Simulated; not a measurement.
# Sb2Co2Cr2, r2SCAN with spin-orbit coupling: a self-consistent calculation at fixed positions

Program: an electronic-structure code (development build), plane waves with its own PAW datasets. The cell is a known structure type with other elements put in, at an estimated volume. It was generated, and needn't be a real material.

## Input

Lengths are in Å, energies in eV and positions fractional. Keys for the starting density, mixing and convergence are left out.

```yaml
crystal:
  lattice:
    - [4.359655, 0.0, 0.0]
    - [-2.179828, 3.775577, 0.0]
    - [0.0, 0.0, 5.481531]
  atoms:
    - { symbol: Sb, position: [0.3333, 0.6667, 0.75] }
    - { symbol: Sb, position: [0.6666, 0.3333, 0.25] }
    - { symbol: Co, position: [0.3333, 0.6667, 0.25] }
    - { symbol: Co, position: [0.6666, 0.3333, 0.75] }
    - { symbol: Cr, position: [0.0, 0.0, 0.0] }
    - { symbol: Cr, position: [0.0, 0.0, 0.5] }
kpoints:
  mp_grid: { grid: [5, 5, 4], shift: [0.0, 0.0, 0.5] }
magnetization:
  noncollinear: true
  spin_orbit: true
scf:
  occupations: { method: cold, width: 0.028 }
hamiltonian:
  pseudopotentials: { kind: paw_fr }
  xc: r2scan
basis:
  ecutwfc: 500
```

## Result

- Free energy: -29997.0887 eV per cell, -4999.5148 eV per atom (its zero depends on the PAW datasets)
- Energy extrapolated to zero smearing: -29997.0882 eV per cell
- Valence electrons: 92
- k-points at the start of the run: 18
- Spin: spinor wavefunctions, with every site's spin moment under 0.01 μB

Electrons near each atom are the smooth valence density's integral over a sphere (radii in Å: Sb 1.40, Co 1.39, Cr 1.40). The spheres may overlap, only waves up to 11 Å⁻¹ are summed, and the values aren't ionic charges.

| Atom | Electrons |
|---|---|
| Sb 1 | 13.35 |
| Sb 2 | 13.35 |
| Co 3 | 16.96 |
| Co 4 | 16.96 |
| Cr 5 | 13.24 |
| Cr 6 | 13.24 |

Long-wave Fourier components of the smooth valence density, as its integral over the cell times exp(-iG·r), in electrons:

| h k l | d, Å | Re | Im |
|---|---|---|---|
| 0 1 0 | 3.776 | -3.03 | 0.00 |
| 1 0 0 | 3.776 | -3.04 | -0.01 |
| 1 -1 0 | 3.776 | -3.04 | -0.01 |
| 0 1 1 | 3.109 | 6.56 | 0.00 |
| 0 1 -1 | 3.109 | -6.56 | 0.00 |
| 1 0 1 | 3.109 | -6.55 | 0.00 |
| 1 0 -1 | 3.109 | 6.55 | 0.00 |
| 1 -1 1 | 3.109 | 6.55 | 0.00 |
| 1 -1 -1 | 3.109 | -6.55 | 0.00 |
| 0 0 2 | 2.741 | -23.0 | 0.00 |
| 0 1 2 | 2.218 | 31.6 | 0.00 |
| 0 1 -2 | 2.218 | 31.6 | 0.00 |
| 1 0 2 | 2.218 | 31.6 | 0.01 |
| 1 0 -2 | 2.218 | 31.6 | 0.01 |

A later search on this cell and these settings reached a lower state, so the state above isn't the ground state.
